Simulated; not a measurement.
# Ta2O5, r2SCAN with spin-orbit coupling: a self-consistent calculation at fixed positions

Program: an electronic-structure code (development build), plane waves with its own PAW datasets. The cell is strained, with displaced atoms. It was generated, and needn't be a real material.

## Input

Lengths are in Å, energies in eV and positions fractional. Keys for the starting density, mixing and convergence are left out.

```yaml
crystal:
  lattice:
    - [2.64286002, 2.27675687, -0.04854875]
    - [2.69414679, -2.33378558, -0.02717332]
    - [1.9479217, 0.00534061, -5.56957823]
  atoms:
    - { symbol: Ta, position: [0.20487502, 0.22200787, 0.73558448] }
    - { symbol: Ta, position: [0.78348241, 0.76820015, 0.26825154] }
    - { symbol: O, position: [0.34362468, 0.02220029, 0.07098476] }
    - { symbol: O, position: [0.96848985, 0.63807421, 0.93722297] }
    - { symbol: O, position: [0.75646025, 0.4026916, 0.67178769] }
    - { symbol: O, position: [0.60914039, 0.23216256, 0.31974578] }
    - { symbol: O, position: [0.20502968, 0.78978529, 0.50707918] }
kpoints:
  mp_grid: { grid: [5, 5, 3], shift: [0.0, 0.0, 0.0] }
magnetization:
  noncollinear: true
  spin_orbit: true
scf:
  occupations: { method: fermi_dirac, width: 0.1078 }
hamiltonian:
  pseudopotentials: { kind: paw_fr }
  xc: r2scan
total_charge: -2
basis:
  ecutwfc: 500
```

## Result

- Free energy: -22654.2114 eV per cell, -3236.3159 eV per atom (its zero depends on the PAW datasets)
- Energy extrapolated to zero smearing: -22654.1649 eV per cell
- Valence electrons: 58
- k-points at the start of the run: 38
- Spin: spinor wavefunctions, with every site's spin moment under 0.01 μB

Electrons near each atom are the smooth valence density's integral over a sphere (radii in Å: Ta 1.40, O 0.95). The spheres may overlap, only waves up to 11 Å⁻¹ are summed, and the values aren't ionic charges.

| Atom | Electrons |
|---|---|
| Ta 1 | 12.56 |
| Ta 2 | 12.42 |
| O 3 | 5.90 |
| O 4 | 5.91 |
| O 5 | 6.15 |
| O 6 | 6.10 |
| O 7 | 5.94 |

Long-wave Fourier components of the smooth valence density, as its integral over the cell times exp(-iG·r), in electrons:

| h k l | d, Å | Re | Im |
|---|---|---|---|
| 0 0 1 | 5.541 | -2.35 | -0.13 |
| 0 1 0 | 3.434 | 1.65 | 0.14 |
| 1 0 0 | 3.353 | 3.49 | 0.31 |
| 0 1 1 | 3.272 | 12.0 | -5.44 |
| 1 0 1 | 3.228 | 12.1 | 5.20 |
| 0 0 2 | 2.771 | -6.69 | -0.67 |
| 0 1 -1 | 2.660 | -6.40 | 7.09 |
| 1 1 1 | 2.651 | -2.47 | -0.05 |
| 1 0 -1 | 2.608 | -6.26 | -7.65 |
| 1 1 0 | 2.506 | -6.95 | -1.03 |
| 0 1 2 | 2.446 | -1.51 | 7.38 |
| 1 0 2 | 2.438 | -2.28 | -7.17 |
| 1 -1 0 | 2.305 | -2.22 | -13.8 |
| 1 1 2 | 2.291 | -3.29 | -0.50 |

This state isn't known to be the ground state.
